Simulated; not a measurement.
# BrSmV2O4Cu4Hg4, r2SCAN: a self-consistent calculation at fixed positions

Program: an electronic-structure code (development build), plane waves with its own PAW datasets. The cell is a stack of two films. It was generated, and needn't be a real material.

## Input

Lengths are in Å, energies in eV and positions fractional. Keys for the starting density, mixing and convergence are left out.

```yaml
crystal:
  lattice:
    - [3.513857, 0.021093, 0.019661]
    - [0.021215, 3.549372, -0.006404]
    - [0.125787, -0.040736, 22.613948]
  atoms:
    - { symbol: Br, position: [0.416822, 0.247018, 0.044125] }
    - { symbol: Sm, position: [0.391692, 0.238509, 0.239378] }
    - { symbol: V, position: [0.91151, 0.736921, 0.130764] }
    - { symbol: V, position: [0.900311, 0.751841, 0.34796] }
    - { symbol: O, position: [0.905872, 0.236017, 0.179978] }
    - { symbol: O, position: [0.399609, 0.74131, 0.173287] }
    - { symbol: O, position: [0.898126, 0.20499, 0.30222] }
    - { symbol: O, position: [0.377849, 0.729959, 0.300244] }
    - { symbol: Cu, position: [0.637637, 0.384171, 0.429281] }
    - { symbol: Cu, position: [0.651134, 0.393537, 0.575888] }
    - { symbol: Cu, position: [0.67135, 0.379324, 0.723678] }
    - { symbol: Cu, position: [0.652967, 0.38733, 0.871375] }
    - { symbol: Hg, position: [0.150505, 0.878737, 0.501238] }
    - { symbol: Hg, position: [0.156251, 0.863606, 0.646754] }
    - { symbol: Hg, position: [0.154802, 0.894708, 0.796111] }
    - { symbol: Hg, position: [0.165165, 0.882869, 0.940077] }
kpoints:
  mp_grid: { grid: [5, 5, 1], shift: [0.5, 0.0, 0.0] }
magnetization:
  spin_polarized: false
scf:
  occupations: { method: cold, width: 0.2229 }
hamiltonian:
  pseudopotentials: { kind: paw }
  xc: r2scan
basis:
  ecutwfc: 500
```

## Result

- Free energy: -100992.2369 eV per cell, -6312.0148 eV per atom (its zero depends on the PAW datasets)
- Energy extrapolated to zero smearing: -100992.2326 eV per cell
- Valence electrons: 229
- k-points at the start of the run: 13
- Spin: not polarised

Electrons near each atom are the smooth valence density's integral over a sphere (radii in Å: Br 1.40, Sm 1.40, V 1.40, O 0.95, Cu 1.40, Hg 1.40). The spheres may overlap, only waves up to 11 Å⁻¹ are summed, and the values aren't ionic charges.

| Atom | Electrons |
|---|---|
| Br 1 | 6.06 |
| Sm 2 | 14.08 |
| V 3 | 12.13 |
| V 4 | 12.26 |
| O 5 | 5.76 |
| O 6 | 5.75 |
| O 7 | 5.75 |
| O 8 | 5.76 |
| Cu 9 | 18.26 |
| Cu 10 | 18.12 |
| Cu 11 | 18.10 |
| Cu 12 | 18.11 |
| Hg 13 | 18.49 |
| Hg 14 | 18.49 |
| Hg 15 | 18.50 |
| Hg 16 | 18.49 |

Long-wave Fourier components of the smooth valence density, as its integral over the cell times exp(-iG·r), in electrons:

| h k l | d, Å | Re | Im |
|---|---|---|---|
| 0 0 1 | 22.613 | -21.1 | 15.5 |
| 0 0 2 | 11.306 | -15.0 | 8.23 |
| 0 0 3 | 7.538 | -17.7 | 15.7 |
| 0 0 4 | 5.653 | -6.93 | 12.9 |
| 0 0 5 | 4.523 | -8.21 | 8.78 |
| 0 0 6 | 3.769 | -4.49 | 10.8 |
| 0 1 0 | 3.549 | -4.84 | 2.37 |
| 1 0 0 | 3.514 | 0.32 | 5.45 |
| 0 1 -1 | 3.508 | 10.8 | 4.18 |
| 0 1 1 | 3.504 | 12.1 | 5.13 |
| 1 0 1 | 3.478 | 7.35 | -14.1 |
| 1 0 -1 | 3.466 | 3.28 | -12.8 |
| 0 1 -2 | 3.390 | -2.03 | 10.0 |
| 0 1 2 | 3.383 | 4.82 | 6.03 |

This state isn't known to be the ground state.
